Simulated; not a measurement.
# F3CsNi, r2SCANh: a self-consistent calculation at fixed positions

Program: an electronic-structure code (development build), plane waves with its own PAW datasets. The cell is a known structure type with other elements put in, at an estimated volume. It was generated, and needn't be a real material.

## Input

Lengths are in Å, energies in eV and positions fractional. Keys for the starting density, mixing and convergence are left out.

```yaml
crystal:
  lattice:
    - [4.27388075, 0.0, 0.0]
    - [0.0, 4.27388075, 0.0]
    - [0.0, 0.0, 4.27388075]
  atoms:
    - { symbol: F, position: [0.5, 0.0, 0.0] }
    - { symbol: F, position: [0.0, 0.5, 0.0] }
    - { symbol: F, position: [0.0, 0.0, 0.5] }
    - { symbol: Cs, position: [0.5, 0.5, 0.5] }
    - { symbol: Ni, position: [0.0, 0.0, 0.0], spin: 2.0 }
kpoints:
  mp_grid: { grid: [3, 3, 3], shift: [0, 0, 0] }
magnetization:
  spin_polarized: true
scf:
  occupations: { method: fermi_dirac }
hamiltonian:
  pseudopotentials: { kind: paw }
  xc: r2scanh
basis:
  ecutwfc: 500
```

## Result

The hybrid ran on the mesh above. Its free energy and density were then corrected to a 4×4×4 mesh, by adding the change that an r2SCAN run showed between the two meshes.

- Free energy: -13963.3258 eV per cell, -2792.6652 eV per atom (its zero depends on the PAW datasets)
- Valence electrons: 48
- k-points at the start of the run: 4
- Spin: collinear
- Total spin moment of the cell: about 2.0 μB

Electrons near each atom are the smooth valence density's integral over a sphere (radii in Å: F 0.96, Cs 1.40, Ni 1.38). The spheres may overlap, only waves up to 11 Å⁻¹ are summed, and the values aren't ionic charges. The spin moments are the program's own, from other spheres that don't overlap.

| Atom | Electrons | Spin moment, μB |
|---|---|---|
| F 1 | 6.73 | 0.05 |
| F 2 | 6.73 | 0.05 |
| F 3 | 6.73 | 0.05 |
| Cs 4 | 6.75 | 0.00 |
| Ni 5 | 16.90 | 1.80 |

Long-wave Fourier components of the smooth valence density, as the integral over the cell of the density times exp(-iG·r), in electrons:

| h k l | d, Å | Re | Im |
|---|---|---|---|
| 0 0 1 | 4.274 | 16.3 | 0.00 |
| 0 1 0 | 4.274 | 16.3 | 0.00 |
| 1 0 0 | 4.274 | 16.3 | 0.00 |
| 0 1 1 | 3.022 | 10.9 | 0.00 |
| 0 1 -1 | 3.022 | 10.9 | 0.00 |
| 1 0 1 | 3.022 | 10.9 | 0.00 |
| 1 0 -1 | 3.022 | 10.9 | 0.00 |
| 1 1 0 | 3.022 | 10.9 | 0.00 |
| 1 -1 0 | 3.022 | 10.9 | 0.00 |
| 1 1 1 | 2.467 | -4.29 | 0.00 |
| 1 1 -1 | 2.467 | -4.29 | 0.00 |
| 1 -1 1 | 2.467 | -4.29 | 0.00 |
| 1 -1 -1 | 2.467 | -4.29 | 0.00 |
| 0 0 2 | 2.137 | 24.9 | 0.00 |

This state isn't known to be the ground state. The atoms' spin moments are those before the correction to the finer mesh.
